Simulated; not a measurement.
# YbZn5, r2SCAN: a self-consistent calculation at fixed positions

Program: an electronic-structure code (development build), plane waves with its own PAW datasets. The cell is a known structure type with other elements put in, then strained and with its atoms displaced. It was generated, and needn't be a real material.

## Input

Lengths are in Å, energies in eV and positions fractional. Keys for the starting density, mixing and convergence are left out.

```yaml
crystal:
  lattice:
    - [2.635557, 4.574617, -0.080539]
    - [-2.708115, 4.616508, -0.033937]
    - [-0.036614, -0.051927, 4.106982]
  atoms:
    - { symbol: Yb, position: [0.030814, 0.974064, 0.999954] }
    - { symbol: Zn, position: [0.506501, 0.482751, 0.499905] }
    - { symbol: Zn, position: [0.526829, 0.976508, 0.493388] }
    - { symbol: Zn, position: [0.045939, 0.480045, 0.501137] }
    - { symbol: Zn, position: [0.319555, 0.355555, 0.009973] }
    - { symbol: Zn, position: [0.67348, 0.676555, 0.999174] }
kpoints:
  mp_grid: { grid: [4, 4, 5], shift: [0.0, 0.5, 0.0] }
magnetization:
  spin_polarized: false
scf:
  occupations: { method: gaussian, width: 0.0136 }
  lower_state_search: standard
hamiltonian:
  pseudopotentials: { kind: paw }
  xc: r2scan
basis:
  ecutwfc: 500
```

## Result

- Free energy: -30435.6287 eV per cell, -5072.6048 eV per atom (its zero depends on the PAW datasets)
- Energy extrapolated to zero smearing: -30435.6283 eV per cell
- Valence electrons: 84
- k-points at the start of the run: 40
- Spin: not polarised

Electrons near each atom are the smooth valence density's integral over a sphere (radii in Å: Yb 1.40, Zn 1.40). The spheres may overlap, only waves up to 11 Å⁻¹ are summed, and the values aren't ionic charges.

| Atom | Electrons |
|---|---|
| Yb 1 | 21.99 |
| Zn 2 | 11.49 |
| Zn 3 | 11.46 |
| Zn 4 | 11.54 |
| Zn 5 | 11.55 |
| Zn 6 | 11.47 |

Long-wave Fourier components of the smooth valence density, as its integral over the cell times exp(-iG·r), in electrons:

| h k l | d, Å | Re | Im |
|---|---|---|---|
| 0 1 0 | 4.651 | -1.21 | 3.48 |
| 1 1 0 | 4.594 | -0.71 | 2.78 |
| 1 0 0 | 4.587 | 0.13 | -4.82 |
| 0 0 1 | 4.106 | 9.29 | -0.90 |
| 1 0 -1 | 3.103 | 18.1 | -3.36 |
| 1 1 -1 | 3.100 | 15.8 | -2.50 |
| 0 1 1 | 3.082 | 15.5 | 4.32 |
| 0 1 -1 | 3.074 | 16.3 | 4.50 |
| 1 1 1 | 3.023 | 16.5 | -1.45 |
| 1 0 1 | 3.017 | 16.9 | -2.06 |
| 1 2 0 | 2.676 | 22.9 | -3.52 |
| 1 -1 0 | 2.671 | 22.9 | 1.11 |
| 2 1 0 | 2.639 | 23.1 | -2.50 |
| 0 2 0 | 2.326 | 27.7 | 11.0 |

This state isn't known to be the ground state.
